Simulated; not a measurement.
# Ba2O6NaOs, PBE: a self-consistent calculation at fixed positions

Program: an electronic-structure code (development build), plane waves with its own PAW datasets. The cell matches entry 1535159 of the Crystallography Open Database, at 0.999 times its volume per atom.

## Input

Lengths are in Å, energies in eV and positions fractional. Keys for the starting density, mixing and convergence are left out.

```yaml
crystal:
  lattice:
    - [0.0, 4.141951, 4.141951]
    - [4.141951, 0.0, 4.141951]
    - [4.141951, 4.141951, 0.0]
  atoms:
    - { symbol: Ba, position: [0.25, 0.25, 0.25] }
    - { symbol: Ba, position: [0.75, 0.75, 0.75] }
    - { symbol: O, position: [0.7744, 0.2256, 0.2256] }
    - { symbol: O, position: [0.2256, 0.7744, 0.2256] }
    - { symbol: O, position: [0.2256, 0.7744, 0.7744] }
    - { symbol: O, position: [0.7744, 0.2256, 0.7744] }
    - { symbol: O, position: [0.2256, 0.2256, 0.7744] }
    - { symbol: O, position: [0.7744, 0.7744, 0.2256] }
    - { symbol: Na, position: [0.5, 0.5, 0.5] }
    - { symbol: Os, position: [0.0, 0.0, 0.0] }
kpoints:
  mp_grid: { grid: [4, 4, 4], shift: [0.0, 0.0, 0.0] }
magnetization:
  spin_polarized: false
scf:
  occupations: { method: fermi_dirac }
  lower_state_search: "off"
hamiltonian:
  pseudopotentials: { kind: paw }
  xc: pbe
basis:
  ecutwfc: 420
```

## Result

- Free energy: -28179.9197 eV per cell, -2817.9920 eV per atom (its zero depends on the PAW datasets)
- Energy extrapolated to zero smearing: -28179.8422 eV per cell
- Valence electrons: 81
- k-points at the start of the run: 8
- Spin: not polarised

Electrons near each atom are the smooth valence density's integral over a sphere (radii in Å: Ba 1.40, O 0.95, Na 1.40, Os 1.40). The spheres may overlap, only waves up to 11 Å⁻¹ are summed, and the values aren't ionic charges.

| Atom | Electrons |
|---|---|
| Ba 1 | 7.35 |
| Ba 2 | 7.35 |
| O 3 | 5.72 |
| O 4 | 5.72 |
| O 5 | 5.72 |
| O 6 | 5.72 |
| O 7 | 5.72 |
| O 8 | 5.72 |
| Na 9 | 8.64 |
| Os 10 | 16.36 |

Long-wave Fourier components of the smooth valence density, as its integral over the cell times exp(-iG·r), in electrons:

| h k l | d, Å | Re | Im |
|---|---|---|---|
| 0 0 1 | 4.783 | 9.38 | 0.00 |
| 0 1 0 | 4.783 | 9.38 | 0.00 |
| 1 0 0 | 4.783 | 9.38 | 0.00 |
| 1 1 1 | 4.783 | 9.38 | 0.00 |
| 0 1 1 | 4.142 | 18.9 | 0.00 |
| 1 0 1 | 4.142 | 18.9 | 0.00 |
| 1 1 0 | 4.142 | 18.9 | 0.00 |
| 1 2 1 | 2.929 | 13.7 | 0.00 |
| 2 1 1 | 2.929 | 13.7 | 0.00 |
| 0 1 -1 | 2.929 | 13.7 | 0.00 |
| 1 0 -1 | 2.929 | 13.7 | 0.00 |
| 1 1 2 | 2.929 | 13.7 | 0.00 |
| 1 -1 0 | 2.929 | 13.7 | 0.00 |
| 0 1 2 | 2.498 | -0.10 | 0.00 |

This state isn't known to be the ground state.
